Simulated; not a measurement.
# CBH3, r2SCAN: a self-consistent calculation at fixed positions

Program: an electronic-structure code (development build), plane waves with its own PAW datasets. The system is an isolated atom, molecule or cluster in a periodic box.

## Input

Lengths are in Å, energies in eV and positions fractional. Keys for the starting density, mixing and convergence are left out.

```yaml
crystal:
  lattice:
    - [9.74318, 0.0, 0.0]
    - [0.0, 9.83959, 0.0]
    - [0.0, 0.0, 9.635497]
  atoms:
    - { symbol: C, position: [0.471177628, 0.485805914, 0.534576943] }
    - { symbol: B, position: [0.414882196, 0.494343093, 0.397184336], spin: 2.0 }
    - { symbol: H, position: [0.585117804, 0.468245801, 0.541900263] }
    - { symbol: H, position: [0.460100599, 0.59116514, 0.60266561] }
    - { symbol: H, position: [0.427231491, 0.40883486, 0.602815664] }
kpoints:
  mp_grid: { grid: [1, 1, 1], shift: [0.0, 0.0, 0.0] }
magnetization:
  spin_polarized: true
scf:
  occupations: { method: fermi_dirac }
hamiltonian:
  pseudopotentials: { kind: paw }
  xc: r2scan
basis:
  ecutwfc: 500
```

## Result

- Free energy: -452.2672 eV per cell, -90.4534 eV per atom (its zero depends on the PAW datasets)
- Energy extrapolated to zero smearing: -452.2672 eV per cell
- Valence electrons: 10
- k-points at the start of the run: 1
- Spin: collinear, with every site's spin moment under 0.01 μB

Electrons near each atom are the smooth valence density's integral over a sphere (radii in Å: C 1.06, B 1.15, H 0.66). The spheres may overlap, only waves up to 11 Å⁻¹ are summed, and the values aren't ionic charges.

| Atom | Electrons |
|---|---|
| C 1 | 4.59 |
| B 2 | 2.73 |
| H 3 | 0.80 |
| H 4 | 0.70 |
| H 5 | 0.85 |

Long-wave Fourier components of the smooth valence density, as its integral over the cell times exp(-iG·r), in electrons:

| h k l | d, Å | Re | Im |
|---|---|---|---|
| 0 1 0 | 9.840 | -9.12 | -0.61 |
| 1 0 0 | 9.743 | -8.67 | -2.39 |
| 0 0 1 | 9.636 | -8.18 | 0.28 |
| 1 1 0 | 6.923 | 7.81 | 2.65 |
| 1 -1 0 | 6.923 | 8.03 | 1.63 |
| 0 1 1 | 6.884 | 7.57 | 0.36 |
| 0 1 -1 | 6.884 | 7.43 | 0.74 |
| 1 0 1 | 6.851 | 6.64 | 1.20 |
| 1 0 -1 | 6.851 | 7.74 | 2.24 |
| 1 1 1 | 5.622 | -6.05 | -1.60 |
| 1 1 -1 | 5.622 | -6.99 | -2.41 |
| 1 -1 1 | 5.622 | -6.09 | -0.65 |
| 1 -1 -1 | 5.622 | -7.26 | -1.51 |
| 0 2 0 | 4.920 | 6.96 | 1.04 |

This state isn't known to be the ground state.
